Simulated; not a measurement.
# Si2Ru3La, a composed functional: a self-consistent calculation at fixed positions

Program: an electronic-structure code (development build), plane waves with its own PAW datasets. The cell is a known structure type with other elements put in, at an estimated volume. It was generated, and needn't be a real material.

## Input

Lengths are in Å, energies in eV and positions fractional. Keys for the starting density, mixing and convergence are left out.

```yaml
crystal:
  lattice:
    - [2.991072, 5.180686, 0.0]
    - [-2.991072, 5.180686, 0.0]
    - [0.0, 0.0, 3.208265]
  atoms:
    - { symbol: Si, position: [0.3333, 0.3334, 0.0] }
    - { symbol: Si, position: [0.6666, 0.6667, 0.0] }
    - { symbol: Ru, position: [0.5, 0.5, 0.5] }
    - { symbol: Ru, position: [0.5, 0.0, 0.5] }
    - { symbol: Ru, position: [0.0, 0.5, 0.5] }
    - { symbol: La, position: [0.0, 0.0, 0.0] }
kpoints:
  mp_grid: { grid: [4, 4, 6], shift: [0.0, 0.0, 0.5] }
magnetization:
  spin_polarized: false
scf:
  occupations: { method: gaussian, width: 0.118 }
  lower_state_search: "off"
hamiltonian:
  pseudopotentials: { kind: paw }
  xc: { exchange: { pbe: 0.3, b88: 0.7 }, correlation: vwn5 }
basis:
  ecutwfc: 420
```

## Result

- Free energy: -25458.8802 eV per cell, -4243.1467 eV per atom (its zero depends on the PAW datasets)
- Energy extrapolated to zero smearing: -25458.8746 eV per cell
- Valence electrons: 67
- k-points at the start of the run: 21
- Spin: not polarised

Electrons near each atom are the smooth valence density's integral over a sphere (radii in Å: Si 1.40, Ru 1.40, La 1.40). The spheres may overlap, only waves up to 11 Å⁻¹ are summed, and the values aren't ionic charges.

| Atom | Electrons |
|---|---|
| Si 1 | 4.30 |
| Si 2 | 4.30 |
| Ru 3 | 15.51 |
| Ru 4 | 15.51 |
| Ru 5 | 15.51 |
| La 6 | 8.27 |

Long-wave Fourier components of the smooth valence density, as its integral over the cell times exp(-iG·r), in electrons:

| h k l | d, Å | Re | Im |
|---|---|---|---|
| 0 1 0 | 5.181 | -8.54 | 0.00 |
| 1 0 0 | 5.181 | -8.54 | 0.00 |
| 1 1 0 | 5.181 | -8.53 | 0.00 |
| 0 0 1 | 3.208 | -23.8 | 0.00 |
| 1 -1 0 | 2.991 | -3.71 | 0.00 |
| 2 1 0 | 2.991 | -3.71 | 0.00 |
| 1 2 0 | 2.991 | -3.71 | 0.00 |
| 0 1 1 | 2.728 | 11.4 | 0.00 |
| 0 1 -1 | 2.728 | 11.4 | 0.00 |
| 1 0 1 | 2.728 | 11.4 | 0.00 |
| 1 0 -1 | 2.728 | 11.4 | 0.00 |
| 1 1 1 | 2.728 | 11.4 | 0.00 |
| 1 1 -1 | 2.728 | 11.4 | 0.00 |
| 0 2 0 | 2.590 | 27.3 | 0.00 |

This state isn't known to be the ground state.
